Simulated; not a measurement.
# Ga6Nb3, a composed functional: a self-consistent calculation at fixed positions

Program: an electronic-structure code (development build), plane waves with its own PAW datasets. The cell is a known structure type with other elements put in, at an estimated volume. It was generated, and needn't be a real material.

## Input

Lengths are in Å, energies in eV and positions fractional. Keys for the starting density, mixing and convergence are left out.

```yaml
crystal:
  lattice:
    - [4.950597, 0.0, 0.0]
    - [-2.475298, 4.287347, 0.0]
    - [0.0, 0.0, 6.804231]
  atoms:
    - { symbol: Ga, position: [0.167, 0.334, 0.0] }
    - { symbol: Ga, position: [0.833, 0.167, 0.66667] }
    - { symbol: Ga, position: [0.666, 0.833, 0.33333] }
    - { symbol: Ga, position: [0.833, 0.666, 0.0] }
    - { symbol: Ga, position: [0.167, 0.833, 0.66667] }
    - { symbol: Ga, position: [0.334, 0.167, 0.33333] }
    - { symbol: Nb, position: [0.5, 0.0, 0.0] }
    - { symbol: Nb, position: [0.5, 0.5, 0.66667] }
    - { symbol: Nb, position: [0.0, 0.5, 0.33333] }
kpoints:
  mp_grid: { grid: [4, 4, 3], shift: [0.0, 0.0, 0.0] }
magnetization:
  spin_polarized: false
scf:
  occupations: { method: gaussian, width: 0.019 }
  lower_state_search: "off"
hamiltonian:
  pseudopotentials: { kind: paw }
  xc: { exchange: r2scan, correlation: pbe }
basis:
  ecutwfc: 500
```

## Result

- Free energy: -36428.1341 eV per cell, -4047.5705 eV per atom (its zero depends on the PAW datasets)
- Energy extrapolated to zero smearing: -36428.1320 eV per cell
- Valence electrons: 117
- k-points at the start of the run: 8
- Spin: not polarised

Electrons near each atom are the smooth valence density's integral over a sphere (radii in Å: Ga 1.40, Nb 1.40). The spheres may overlap, only waves up to 11 Å⁻¹ are summed, and the values aren't ionic charges.

| Atom | Electrons |
|---|---|
| Ga 1 | 12.25 |
| Ga 2 | 12.25 |
| Ga 3 | 12.25 |
| Ga 4 | 12.25 |
| Ga 5 | 12.25 |
| Ga 6 | 12.25 |
| Nb 7 | 11.28 |
| Nb 8 | 11.28 |
| Nb 9 | 11.28 |

Long-wave Fourier components of the smooth valence density, as its integral over the cell times exp(-iG·r), in electrons:

| h k l | d, Å | Re | Im |
|---|---|---|---|
| 0 1 0 | 4.287 | 1.19 | 0.00 |
| 1 0 0 | 4.287 | 1.19 | 0.00 |
| 1 -1 0 | 4.287 | 1.19 | 0.00 |
| 0 1 1 | 3.627 | -3.70 | 0.00 |
| 0 1 -1 | 3.627 | -3.70 | 0.00 |
| 1 0 1 | 3.627 | 1.85 | 3.21 |
| 1 0 -1 | 3.627 | 1.85 | -3.21 |
| 1 -1 1 | 3.627 | 1.85 | -3.21 |
| 1 -1 -1 | 3.627 | 1.85 | 3.21 |
| 0 1 2 | 2.665 | -5.46 | 0.00 |
| 0 1 -2 | 2.665 | -5.46 | 0.00 |
| 1 0 2 | 2.665 | 2.73 | -4.73 |
| 1 0 -2 | 2.665 | 2.73 | 4.73 |
| 1 -1 2 | 2.665 | 2.73 | 4.73 |

This state isn't known to be the ground state.
